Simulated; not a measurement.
# Si2Ca4Ir3, r2SCANh: a self-consistent calculation at fixed positions

Program: an electronic-structure code (development build), plane waves with its own PAW datasets. The cell is a crystal's, with a point defect. It was generated, and needn't be a real material.

## Input

Lengths are in Å, energies in eV and positions fractional. Keys for the starting density, mixing and convergence are left out.

```yaml
crystal:
  lattice:
    - [4.804246, 2.929516, -0.027932]
    - [4.779343, -2.888234, -0.016828]
    - [1.318068, 0.019232, -7.194401]
  atoms:
    - { symbol: Si, position: [0.558715, 0.445343, 0.746291] }
    - { symbol: Si, position: [0.418171, 0.58465, 0.244905] }
    - { symbol: Ca, position: [0.713127, 0.000465, 0.149491] }
    - { symbol: Ca, position: [0.006357, 0.256028, 0.360812] }
    - { symbol: Ca, position: [0.270152, 0.018607, 0.859393] }
    - { symbol: Ca, position: [0.97749, 0.71982, 0.633053] }
    - { symbol: Ir, position: [0.511213, 0.238498, 0.511844] }
    - { symbol: Ir, position: [0.253226, 0.485307, 0.023484] }
    - { symbol: Ir, position: [0.483757, 0.763089, 0.489487] }
kpoints:
  mp_grid: { grid: [2, 2, 2], shift: [0, 0, 0] }
magnetization:
  spin_polarized: false
scf:
  occupations: { method: fermi_dirac }
hamiltonian:
  pseudopotentials: { kind: paw }
  xc: r2scanh
basis:
  ecutwfc: 500
```

## Result

The hybrid ran on the mesh above. Its free energy and density were then corrected to a 4×4×3 mesh, by adding the change that an r2SCAN run showed between the two meshes.

- Free energy: -44411.2994 eV per cell, -4934.5888 eV per atom (its zero depends on the PAW datasets)
- Valence electrons: 99
- k-points at the start of the run: 8
- Spin: not polarised

Electrons near each atom are the smooth valence density's integral over a sphere (radii in Å: Si 1.40, Ca 1.40, Ir 1.40). The spheres may overlap, only waves up to 11 Å⁻¹ are summed, and the values aren't ionic charges.

| Atom | Electrons |
|---|---|
| Si 1 | 3.76 |
| Si 2 | 3.81 |
| Ca 3 | 8.49 |
| Ca 4 | 8.51 |
| Ca 5 | 8.47 |
| Ca 6 | 8.48 |
| Ir 7 | 16.20 |
| Ir 8 | 16.18 |
| Ir 9 | 16.25 |

Long-wave Fourier components of the smooth valence density, as its integral over the cell times exp(-iG·r), in electrons:

| h k l | d, Å | Re | Im |
|---|---|---|---|
| 0 0 1 | 7.188 | -16.3 | -2.68 |
| 1 0 0 | 4.967 | -20.3 | -14.2 |
| 0 1 0 | 4.932 | -2.81 | -1.91 |
| 1 1 0 | 4.709 | -2.54 | 13.2 |
| 1 1 1 | 4.322 | -0.70 | 11.6 |
| 1 0 1 | 4.293 | 21.1 | -13.3 |
| 0 1 1 | 4.257 | -11.9 | -1.15 |
| 1 0 -1 | 3.906 | 8.11 | -13.0 |
| 0 1 -1 | 3.900 | 1.31 | -2.35 |
| 1 1 -1 | 3.643 | -1.73 | 12.5 |
| 0 0 2 | 3.594 | 26.2 | -3.71 |
| 1 1 2 | 3.152 | 26.3 | 11.4 |
| 1 0 2 | 3.062 | -10.2 | -9.57 |
| 0 1 2 | 3.043 | -0.13 | 3.47 |

This state isn't known to be the ground state.
